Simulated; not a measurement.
# BiAgCs2Br6, r2SCAN: a self-consistent calculation at fixed positions

Program: an electronic-structure code (development build), plane waves with its own PAW datasets. The cell is strained, with displaced atoms. It was generated, and needn't be a real material.

## Input

Lengths are in Å, energies in eV and positions fractional. Keys for the starting density, mixing and convergence are left out.

```yaml
crystal:
  lattice:
    - [-0.012026, 5.728952, 5.559871]
    - [5.647813, 0.013107, 5.534738]
    - [5.64289, 5.698896, 0.01803]
  atoms:
    - { symbol: Bi, position: [0.998344, 0.99024, 0.001728] }
    - { symbol: Ag, position: [0.496905, 0.492007, 0.503856] }
    - { symbol: Cs, position: [0.247969, 0.241708, 0.25498] }
    - { symbol: Cs, position: [0.750708, 0.748739, 0.745191] }
    - { symbol: Br, position: [0.25384, 0.749765, 0.248973] }
    - { symbol: Br, position: [0.248886, 0.747147, 0.760946] }
    - { symbol: Br, position: [0.75641, 0.24968, 0.752441] }
    - { symbol: Br, position: [0.747362, 0.249773, 0.250181] }
    - { symbol: Br, position: [0.245688, 0.249334, 0.746938] }
    - { symbol: Br, position: [0.748071, 0.764721, 0.240471] }
kpoints:
  mp_grid: { grid: [3, 3, 3], shift: [0.0, 0.5, 0.5] }
magnetization:
  spin_polarized: false
scf:
  occupations: { method: fermi_dirac }
  lower_state_search: "off"
hamiltonian:
  pseudopotentials: { kind: paw }
  xc: r2scan
basis:
  ecutwfc: 500
```

## Result

- Free energy: -48156.8696 eV per cell, -4815.6870 eV per atom (its zero depends on the PAW datasets)
- Energy extrapolated to zero smearing: -48156.8696 eV per cell
- Valence electrons: 94
- k-points at the start of the run: 14
- Spin: not polarised

Electrons near each atom are the smooth valence density's integral over a sphere (radii in Å: Bi 1.40, Ag 1.40, Cs 1.40, Br 1.40). The spheres may overlap, only waves up to 11 Å⁻¹ are summed, and the values aren't ionic charges.

| Atom | Electrons |
|---|---|
| Bi 1 | 12.65 |
| Ag 2 | 17.87 |
| Cs 3 | 6.67 |
| Cs 4 | 6.67 |
| Br 5 | 6.10 |
| Br 6 | 6.12 |
| Br 7 | 6.10 |
| Br 8 | 6.11 |
| Br 9 | 6.13 |
| Br 10 | 6.15 |

Long-wave Fourier components of the smooth valence density, as its integral over the cell times exp(-iG·r), in electrons:

| h k l | d, Å | Re | Im |
|---|---|---|---|
| 1 0 0 | 6.528 | -4.36 | -0.23 |
| 1 1 1 | 6.510 | -3.61 | -0.11 |
| 0 1 0 | 6.489 | -3.84 | -0.17 |
| 0 0 1 | 6.482 | -4.26 | 0.27 |
| 1 0 1 | 5.707 | 27.1 | 0.68 |
| 0 1 1 | 5.651 | 27.1 | 0.86 |
| 1 1 0 | 5.538 | 26.9 | 1.75 |
| 1 -1 0 | 4.022 | 25.4 | -0.38 |
| 1 1 2 | 4.010 | 25.4 | 2.36 |
| 2 1 1 | 3.990 | 25.3 | 2.29 |
| 0 1 -1 | 3.959 | 25.2 | 3.14 |
| 1 0 -1 | 3.958 | 25.2 | 0.43 |
| 1 2 1 | 3.953 | 25.1 | 3.20 |
| 2 0 1 | 3.439 | -5.35 | -0.10 |

This state isn't known to be the ground state.
